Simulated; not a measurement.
# Ni8W2, a composed functional: a self-consistent calculation at fixed positions

Program: an electronic-structure code (development build), plane waves with its own PAW datasets. The cell is strained, with displaced atoms. It was generated, and needn't be a real material.

## Input

Lengths are in Å, energies in eV and positions fractional. Keys for the starting density, mixing and convergence are left out.

```yaml
crystal:
  lattice:
    - [-3.188192, 2.828338, 5.271188]
    - [2.963344, -2.893779, 1.671369]
    - [3.00147, 2.899185, 1.618601]
  atoms:
    - { symbol: Ni, position: [0.409356, 0.193608, 0.586395] }
    - { symbol: Ni, position: [0.895184, 0.687835, 0.592262] }
    - { symbol: Ni, position: [0.183202, 0.6002, 0.799257] }
    - { symbol: Ni, position: [0.706555, 0.116986, 0.794574] }
    - { symbol: Ni, position: [0.109427, 0.290033, 0.404066] }
    - { symbol: Ni, position: [0.61438, 0.782472, 0.392075] }
    - { symbol: Ni, position: [0.276847, 0.873972, 0.195] }
    - { symbol: Ni, position: [0.800489, 0.393972, 0.19526] }
    - { symbol: W, position: [0.963649, 0.989228, 0.020413] }
    - { symbol: W, position: [0.512222, 0.515045, 0.024051] }
kpoints:
  mp_grid: { grid: [3, 4, 4], shift: [0.0, 0.0, 0.0] }
magnetization:
  spin_polarized: false
scf:
  occupations: { method: fermi_dirac, width: 0.0235 }
  lower_state_search: "off"
hamiltonian:
  pseudopotentials: { kind: paw }
  xc: { exchange: { rpw86: 0.73, slater: 0.27 }, correlation: lda }
basis:
  ecutwfc: 420
```

## Result

- Free energy: -67775.4741 eV per cell, -6777.5474 eV per atom (its zero depends on the PAW datasets)
- Energy extrapolated to zero smearing: -67775.4664 eV per cell
- Valence electrons: 172
- k-points at the start of the run: 26
- Spin: not polarised

Electrons near each atom are the smooth valence density's integral over a sphere (radii in Å: Ni 1.38, W 1.40). The spheres may overlap, only waves up to 11 Å⁻¹ are summed, and the values aren't ionic charges.

| Atom | Electrons |
|---|---|
| Ni 1 | 17.85 |
| Ni 2 | 18.05 |
| Ni 3 | 17.84 |
| Ni 4 | 18.07 |
| Ni 5 | 17.93 |
| Ni 6 | 18.18 |
| Ni 7 | 17.88 |
| Ni 8 | 18.22 |
| W 9 | 12.66 |
| W 10 | 12.55 |

Long-wave Fourier components of the smooth valence density, as the integral over the cell of the density times exp(-iG·r), in electrons:

| h k l | d, Å | Re | Im |
|---|---|---|---|
| 1 0 0 | 6.187 | 3.93 | 5.41 |
| 0 0 1 | 4.215 | -12.0 | -4.29 |
| 1 -1 0 | 4.165 | -11.0 | -2.29 |
| 0 1 0 | 4.141 | -3.53 | 1.73 |
| 1 0 1 | 4.102 | 0.43 | 2.57 |
| 0 1 1 | 3.403 | 3.35 | 2.96 |
| 2 0 0 | 3.093 | -17.3 | -3.84 |
| 1 0 -1 | 3.080 | 2.30 | 0.83 |
| 1 -1 -1 | 3.034 | -16.4 | 10.5 |
| 2 -1 0 | 3.026 | -4.56 | 5.83 |
| 1 1 0 | 2.998 | -8.92 | 1.30 |
| 2 0 1 | 2.951 | -13.0 | 3.96 |
| 1 1 1 | 2.932 | -7.13 | -3.75 |
| 1 -1 1 | 2.896 | -15.0 | -3.92 |

This state isn't known to be the ground state. Spin polarisation was switched off, and a magnetic state may lie much lower.
